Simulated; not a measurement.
# Nb2S2C, a composed functional +U: a self-consistent calculation at fixed positions

Program: an electronic-structure code (development build), plane waves with its own PAW datasets. The cell is strained, with displaced atoms. It was generated, and needn't be a real material.

## Input

Lengths are in Å, energies in eV and positions fractional. Keys for the starting density, mixing and convergence are left out.

```yaml
crystal:
  lattice:
    - [1.618508, 2.771241, -0.018244]
    - [-1.616942, 2.770337, 0.003849]
    - [-0.057802, -1.868741, 8.397218]
  atoms:
    - { symbol: Nb, position: [0.370805, 0.372164, 0.110572] }
    - { symbol: Nb, position: [0.651402, 0.620624, 0.878323] }
    - { symbol: S, position: [0.184321, 0.243088, 0.684447] }
    - { symbol: S, position: [0.776795, 0.80258, 0.317142] }
    - { symbol: C, position: [0.993496, 0.977848, 0.991434] }
kpoints:
  mp_grid: { grid: [6, 6, 2], shift: [0.5, 0.0, 0.5] }
magnetization:
  spin_polarized: false
scf:
  occupations: { method: fermi_dirac, width: 0.0124 }
  lower_state_search: "off"
hamiltonian:
  pseudopotentials: { kind: paw }
  xc: { exchange: r2scan, correlation: pbesol }
  hubbard:
    projectors: all-electron-ortho-atomic
    sites: [{ species: C, l: p, u_eff: 7.78 }]
basis:
  ecutwfc: 500
```

## Result

- Free energy: -11208.7621 eV per cell, -2241.7524 eV per atom (its zero depends on the PAW datasets)
- Energy extrapolated to zero smearing: -11208.7616 eV per cell
- Valence electrons: 42
- k-points at the start of the run: 36
- Spin: not polarised

Electrons near each atom are the smooth valence density's integral over a sphere (radii in Å: Nb 1.40, S 1.32, C 1.06). The spheres may overlap, only waves up to 11 Å⁻¹ are summed, and the values aren't ionic charges.

| Atom | Electrons |
|---|---|
| Nb 1 | 11.96 |
| Nb 2 | 12.14 |
| S 3 | 5.49 |
| S 4 | 5.38 |
| C 5 | 4.54 |

Eigenvalues of the Hubbard occupation matrices (for one spin):

- C 5 2p: 0.57 0.59 0.61

Long-wave Fourier components of the smooth valence density, as its integral over the cell times exp(-iG·r), in electrons:

| h k l | d, Å | Re | Im |
|---|---|---|---|
| 0 0 1 | 8.392 | 16.9 | 0.83 |
| 0 0 2 | 4.196 | -0.10 | 0.55 |
| 0 0 3 | 2.797 | -0.53 | -0.43 |
| 0 1 0 | 2.779 | -5.71 | 0.00 |
| 1 0 0 | 2.773 | -4.25 | 0.81 |
| 1 1 -1 | 2.756 | -7.00 | 1.05 |
| 1 0 -1 | 2.736 | -1.59 | -0.64 |
| 0 1 -1 | 2.722 | -2.74 | 0.83 |
| 1 1 0 | 2.703 | -2.80 | 0.52 |
| 0 1 1 | 2.562 | -5.92 | -0.70 |
| 1 1 -2 | 2.541 | -5.33 | 1.41 |
| 1 0 1 | 2.541 | -5.95 | 0.95 |
| 1 0 -2 | 2.458 | 10.9 | -0.93 |
| 0 1 -2 | 2.433 | 10.2 | -0.44 |

This state isn't known to be the ground state.
